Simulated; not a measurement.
# PdMo6S8, BLYP: a self-consistent calculation at fixed positions

Program: an electronic-structure code (development build), plane waves with its own PAW datasets. The cell is a known structure type with other elements put in, then strained and with its atoms displaced. It was generated, and needn't be a real material.

## Input

Lengths are in Å, energies in eV and positions fractional. Keys for the starting density, mixing and convergence are left out.

```yaml
crystal:
  lattice:
    - [6.572441, -0.018252, 0.011843]
    - [0.206245, 6.663469, 0.008282]
    - [0.149261, 0.1515, 6.724106]
  atoms:
    - { symbol: Pd, position: [0.993404, 0.995845, 0.994234] }
    - { symbol: Mo, position: [0.226879, 0.562826, 0.421541] }
    - { symbol: Mo, position: [0.768685, 0.437672, 0.591156] }
    - { symbol: Mo, position: [0.417965, 0.233372, 0.565445] }
    - { symbol: Mo, position: [0.58489, 0.760964, 0.437235] }
    - { symbol: Mo, position: [0.56584, 0.416382, 0.233387] }
    - { symbol: Mo, position: [0.435159, 0.585257, 0.762635] }
    - { symbol: S, position: [0.126186, 0.393821, 0.735464] }
    - { symbol: S, position: [0.878953, 0.595635, 0.264813] }
    - { symbol: S, position: [0.252982, 0.251829, 0.250088] }
    - { symbol: S, position: [0.74738, 0.765511, 0.742138] }
    - { symbol: S, position: [0.393372, 0.732606, 0.133235] }
    - { symbol: S, position: [0.602766, 0.26436, 0.868943] }
    - { symbol: S, position: [0.742678, 0.128815, 0.390265] }
    - { symbol: S, position: [0.259703, 0.881625, 0.604246] }
kpoints:
  mp_grid: { grid: [3, 3, 3], shift: [0.5, 0.5, 0.5] }
magnetization:
  spin_polarized: false
scf:
  occupations: { method: fermi_dirac }
  lower_state_search: "off"
hamiltonian:
  pseudopotentials: { kind: paw }
  xc: blyp
basis:
  ecutwfc: 420
```

## Result

- Free energy: -44062.8793 eV per cell, -2937.5253 eV per atom (its zero depends on the PAW datasets)
- Energy extrapolated to zero smearing: -44062.6812 eV per cell
- Valence electrons: 150
- k-points at the start of the run: 14
- Spin: not polarised

Electrons near each atom are the smooth valence density's integral over a sphere (radii in Å: Pd 1.40, Mo 1.40, S 1.32). The spheres may overlap, only waves up to 11 Å⁻¹ are summed, and the values aren't ionic charges.

| Atom | Electrons |
|---|---|
| Pd 1 | 16.84 |
| Mo 2 | 12.95 |
| Mo 3 | 12.94 |
| Mo 4 | 12.95 |
| Mo 5 | 12.97 |
| Mo 6 | 12.95 |
| Mo 7 | 12.95 |
| S 8 | 5.53 |
| S 9 | 5.51 |
| S 10 | 5.52 |
| S 11 | 5.52 |
| S 12 | 5.49 |
| S 13 | 5.51 |
| S 14 | 5.46 |
| S 15 | 5.46 |

Long-wave Fourier components of the smooth valence density, as its integral over the cell times exp(-iG·r), in electrons:

| h k l | d, Å | Re | Im |
|---|---|---|---|
| 0 0 1 | 6.724 | -27.2 | 1.46 |
| 0 1 0 | 6.662 | -26.6 | 0.07 |
| 1 0 0 | 6.568 | -25.4 | 0.76 |
| 0 1 1 | 4.790 | 24.8 | 0.61 |
| 1 0 1 | 4.754 | 24.0 | 0.90 |
| 1 1 0 | 4.743 | 24.1 | 1.02 |
| 0 1 -1 | 4.677 | 23.2 | -0.94 |
| 1 0 -1 | 4.645 | 22.3 | 0.68 |
| 1 -1 0 | 4.614 | 22.3 | 0.20 |
| 1 1 1 | 3.939 | 25.4 | 1.32 |
| 1 1 -1 | 3.816 | 17.4 | 0.63 |
| 1 -1 -1 | 3.805 | 16.7 | -0.63 |
| 1 -1 1 | 3.804 | 16.4 | 0.73 |
| 0 0 2 | 3.362 | 4.52 | -0.63 |

This state isn't known to be the ground state.
